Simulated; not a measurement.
# C2H6, BLYP: a self-consistent calculation at fixed positions

Program: an electronic-structure code (development build), plane waves with its own PAW datasets. The system is an isolated atom, molecule or cluster in a periodic box.

## Input

Lengths are in Å, energies in eV and positions fractional. Keys for the starting density, mixing and convergence are left out.

```yaml
crystal:
  lattice:
    - [12.722739, 0.0, 0.0]
    - [0.0, 12.131132, 0.0]
    - [0.0, 0.0, 12.153495]
  atoms:
    - { symbol: C, position: [0.442152603, 0.498293858, 0.486658539] }
    - { symbol: C, position: [0.558291027, 0.475462891, 0.500382978] }
    - { symbol: H, position: [0.418573582, 0.479790446, 0.412755071] }
    - { symbol: H, position: [0.394287462, 0.458524411, 0.545548655] }
    - { symbol: H, position: [0.429606194, 0.586484035, 0.497922998] }
    - { symbol: H, position: [0.575592458, 0.451352625, 0.587244929] }
    - { symbol: H, position: [0.588672076, 0.413515965, 0.447036557] }
    - { symbol: H, position: [0.605712538, 0.548959758, 0.482289891] }
kpoints:
  mp_grid: { grid: [1, 1, 1], shift: [0.0, 0.0, 0.0] }
magnetization:
  spin_polarized: false
scf:
  occupations: { method: fermi_dirac }
  lower_state_search: "off"
hamiltonian:
  pseudopotentials: { kind: paw }
  xc: blyp
total_charge: -1
basis:
  ecutwfc: 420
```

## Result

- Free energy: -601.3700 eV per cell, -75.1713 eV per atom (its zero depends on the PAW datasets)
- Energy extrapolated to zero smearing: -601.2999 eV per cell
- Valence electrons: 15
- k-points at the start of the run: 1
- Spin: not polarised

Electrons near each atom are the smooth valence density's integral over a sphere (radii in Å: C 1.06, H 0.66). The spheres may overlap, only waves up to 11 Å⁻¹ are summed, and the values aren't ionic charges.

| Atom | Electrons |
|---|---|
| C 1 | 4.82 |
| C 2 | 4.63 |
| H 3 | 1.05 |
| H 4 | 0.93 |
| H 5 | 0.89 |
| H 6 | 0.85 |
| H 7 | 0.92 |
| H 8 | 0.88 |

Long-wave Fourier components of the smooth valence density, as its integral over the cell times exp(-iG·r), in electrons:

| h k l | d, Å | Re | Im |
|---|---|---|---|
| 1 0 0 | 12.723 | -12.3 | 0.07 |
| 0 0 1 | 12.153 | -13.2 | -0.51 |
| 0 1 0 | 12.131 | -13.1 | -1.04 |
| 1 0 1 | 8.788 | 11.4 | 0.32 |
| 1 0 -1 | 8.788 | 11.8 | -0.52 |
| 1 1 0 | 8.780 | 11.9 | 0.85 |
| 1 -1 0 | 8.780 | 11.2 | -0.92 |
| 0 1 1 | 8.586 | 12.4 | 1.26 |
| 0 1 -1 | 8.586 | 12.3 | 0.43 |
| 1 1 1 | 7.117 | -11.0 | -1.13 |
| 1 1 -1 | 7.117 | -11.4 | -0.34 |
| 1 -1 1 | 7.117 | -10.2 | 0.41 |
| 1 -1 -1 | 7.117 | -10.7 | 1.18 |
| 2 0 0 | 6.361 | 7.70 | -0.10 |

This state isn't known to be the ground state.
